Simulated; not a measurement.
# Ca, r2SCAN: a self-consistent calculation at fixed positions

Program: an electronic-structure code (development build), plane waves with its own PAW datasets. The system is an isolated atom, molecule or cluster in a periodic box.

## Input

Lengths are in Å, energies in eV and positions fractional. Keys for the starting density, mixing and convergence are left out.

```yaml
crystal:
  lattice:
    - [8.417428, 0.0, 0.0]
    - [0.0, 9.754957, 0.0]
    - [0.0, 0.0, 11.850267]
  atoms:
    - { symbol: Ca, position: [0.006322, 0.85458, 0.214062] }
kpoints:
  mp_grid: { grid: [1, 1, 1], shift: [0.0, 0.0, 0.0] }
magnetization:
  spin_polarized: false
scf:
  occupations: { method: fermi_dirac }
  lower_state_search: "off"
hamiltonian:
  pseudopotentials: { kind: paw }
  xc: r2scan
basis:
  ecutwfc: 500
```

## Result

- Free energy: -1819.6771 eV per cell, -1819.6771 eV per atom (its zero depends on the PAW datasets)
- Energy extrapolated to zero smearing: -1819.6770 eV per cell
- Valence electrons: 10
- k-points at the start of the run: 1
- Spin: not polarised

Electrons near each atom are the smooth valence density's integral over a sphere (radii in Å: Ca 1.40). The spheres may overlap, only waves up to 11 Å⁻¹ are summed, and the values aren't ionic charges.

| Atom | Electrons |
|---|---|
| Ca 1 | 8.17 |

Long-wave Fourier components of the smooth valence density, as its integral over the cell times exp(-iG·r), in electrons:

| h k l | d, Å | Re | Im |
|---|---|---|---|
| 0 0 1 | 11.850 | 2.10 | -9.13 |
| 0 1 0 | 9.755 | 5.55 | 7.20 |
| 1 0 0 | 8.417 | 8.78 | -0.35 |
| 0 1 1 | 7.531 | 7.82 | -3.60 |
| 0 1 -1 | 7.531 | -5.46 | 6.65 |
| 1 0 1 | 6.862 | 1.55 | -8.21 |
| 1 0 -1 | 6.862 | 2.19 | 8.06 |
| 1 1 0 | 6.373 | 5.24 | 6.26 |
| 1 -1 0 | 6.373 | 4.72 | -6.65 |
| 0 0 2 | 5.925 | -7.20 | -3.49 |
| 1 1 1 | 5.613 | 6.96 | -3.54 |
| 1 1 -1 | 5.613 | -4.71 | 6.22 |
| 1 -1 1 | 5.613 | -5.19 | -5.82 |
| 1 -1 -1 | 5.613 | 7.21 | 2.98 |

This state isn't known to be the ground state.
